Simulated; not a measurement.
# Ho2P2Si8, r2SCAN: a self-consistent calculation at fixed positions

Program: an electronic-structure code (development build), plane waves with its own PAW datasets. The cell is a known structure type with other elements put in, at an estimated volume. It was generated, and needn't be a real material.

## Input

Lengths are in Å, energies in eV and positions fractional. Keys for the starting density, mixing and convergence are left out.

```yaml
crystal:
  lattice:
    - [-3.89989868, 3.89989868, 3.42438939]
    - [3.89989868, -3.89989868, 3.42438939]
    - [3.89989868, 3.89989868, -3.42438939]
  atoms:
    - { symbol: Ho, position: [0.875, 0.125, 0.75] }
    - { symbol: Ho, position: [0.125, 0.875, 0.25] }
    - { symbol: P, position: [0.625, 0.375, 0.25] }
    - { symbol: P, position: [0.375, 0.625, 0.75] }
    - { symbol: Si, position: [0.6462, 0.2185, 0.4277] }
    - { symbol: Si, position: [0.2185, 0.2908, 0.5723] }
    - { symbol: Si, position: [0.2908, 0.2185, 0.0723] }
    - { symbol: Si, position: [0.2185, 0.6462, 0.9277] }
    - { symbol: Si, position: [0.3538, 0.7815, 0.5723] }
    - { symbol: Si, position: [0.7815, 0.3538, 0.0723] }
    - { symbol: Si, position: [0.7092, 0.7815, 0.9277] }
    - { symbol: Si, position: [0.7815, 0.7092, 0.4277] }
kpoints:
  mp_grid: { grid: [4, 4, 3], shift: [0.5, 0.5, 0.0] }
magnetization:
  spin_polarized: false
scf:
  occupations: { method: fermi_dirac }
  lower_state_search: standard
hamiltonian:
  pseudopotentials: { kind: paw }
  xc: r2scan
basis:
  ecutwfc: 500
```

## Result

- Free energy: -29256.2877 eV per cell, -2438.0240 eV per atom (its zero depends on the PAW datasets)
- Energy extrapolated to zero smearing: -29255.9458 eV per cell
- Valence electrons: 84
- k-points at the start of the run: 24 (the crystal's symmetry wasn't imposed)
- Spin: not polarised

Electrons near each atom are the smooth valence density's integral over a sphere (radii in Å: Ho 1.40, P 1.39, Si 1.40). The spheres may overlap, only waves up to 11 Å⁻¹ are summed, and the values aren't ionic charges.

| Atom | Electrons |
|---|---|
| Ho 1 | 19.45 |
| Ho 2 | 19.44 |
| P 3 | 7.13 |
| P 4 | 7.13 |
| Si 5 | 4.04 |
| Si 6 | 4.04 |
| Si 7 | 4.04 |
| Si 8 | 4.04 |
| Si 9 | 4.04 |
| Si 10 | 4.04 |
| Si 11 | 4.04 |
| Si 12 | 4.04 |

Long-wave Fourier components of the smooth valence density, as its integral over the cell times exp(-iG·r), in electrons:

| h k l | d, Å | Re | Im |
|---|---|---|---|
| 0 1 0 | 5.146 | 17.5 | -0.01 |
| 0 1 -1 | 5.146 | -17.5 | 0.02 |
| 1 0 0 | 5.146 | 17.5 | -0.01 |
| 1 0 -1 | 5.146 | 17.5 | -0.02 |
| 1 -1 -1 | 3.900 | 40.3 | -0.01 |
| 1 -1 1 | 3.900 | -40.3 | -0.01 |
| 0 1 1 | 3.108 | 14.0 | -0.01 |
| 1 0 1 | 3.108 | -14.0 | 0.01 |
| 1 0 -2 | 3.108 | -14.1 | 0.02 |
| 1 -2 0 | 3.108 | -14.0 | -0.01 |
| 1 -2 1 | 3.108 | -14.1 | -0.02 |
| 2 -1 0 | 3.108 | -14.0 | 0.01 |
| 2 -1 -1 | 3.108 | 14.1 | -0.02 |
| 0 1 -2 | 3.108 | -14.1 | 0.02 |

This state isn't known to be the ground state.
